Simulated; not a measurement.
# Au3CsW2, a composed functional: a self-consistent calculation at fixed positions

Program: an electronic-structure code (development build), plane waves with its own PAW datasets. The cell is a known structure type with other elements put in, at an estimated volume. It was generated, and needn't be a real material.

## Input

Lengths are in Å, energies in eV and positions fractional. Keys for the starting density, mixing and convergence are left out.

```yaml
crystal:
  lattice:
    - [5.89800482, 0.0, 0.0]
    - [-2.94900191, 5.10782454, 0.0]
    - [0.0, 0.0, 5.04109562]
  atoms:
    - { symbol: Au, position: [0.5, 0.0, 0.0] }
    - { symbol: Au, position: [0.0, 0.5, 0.0] }
    - { symbol: Au, position: [0.5, 0.5, 0.0] }
    - { symbol: Cs, position: [0.0, 0.0, 0.5] }
    - { symbol: W, position: [0.6667, 0.3333, 0.325] }
    - { symbol: W, position: [0.3333, 0.6667, 0.675] }
kpoints:
  mp_grid: { grid: [4, 4, 4], shift: [0.0, 0.0, 0.0] }
magnetization:
  spin_polarized: false
scf:
  occupations: { method: gaussian, width: 0.1113 }
  lower_state_search: "off"
hamiltonian:
  pseudopotentials: { kind: paw }
  xc: { exchange: { rpw86: 0.29, b88: 0.71 }, correlation: lda }
basis:
  ecutwfc: 420
```

## Result

- Free energy: -66676.6810 eV per cell, -11112.7802 eV per atom (its zero depends on the PAW datasets)
- Energy extrapolated to zero smearing: -66676.6603 eV per cell
- Valence electrons: 94
- k-points at the start of the run: 24
- Spin: not polarised

Electrons near each atom are the smooth valence density's integral over a sphere (radii in Å: Au 1.40, Cs 1.40, W 1.40). The spheres may overlap, only waves up to 11 Å⁻¹ are summed, and the values aren't ionic charges.

| Atom | Electrons |
|---|---|
| Au 1 | 18.26 |
| Au 2 | 18.26 |
| Au 3 | 18.26 |
| Cs 4 | 6.75 |
| W 5 | 12.73 |
| W 6 | 12.73 |

Long-wave Fourier components of the smooth valence density, as its integral over the cell times exp(-iG·r), in electrons:

| h k l | d, Å | Re | Im |
|---|---|---|---|
| 0 1 0 | 5.108 | -20.9 | 0.00 |
| 1 0 0 | 5.108 | -20.9 | 0.00 |
| 1 -1 0 | 5.108 | -21.0 | 0.00 |
| 0 0 1 | 5.041 | 31.9 | 0.00 |
| 0 1 1 | 3.588 | -27.1 | 0.00 |
| 1 0 -1 | 3.588 | -27.1 | 0.00 |
| 1 -1 1 | 3.588 | -27.1 | 0.00 |
| 1 1 0 | 2.949 | 5.59 | 0.00 |
| 1 -2 0 | 2.949 | 5.59 | 0.00 |
| 2 -1 0 | 2.949 | 5.59 | 0.00 |
| 0 2 0 | 2.554 | 26.0 | 0.00 |
| 2 0 0 | 2.554 | 26.0 | 0.00 |
| 2 -2 0 | 2.554 | 26.0 | 0.00 |
| 1 1 1 | 2.545 | -17.2 | 0.00 |

This state isn't known to be the ground state.
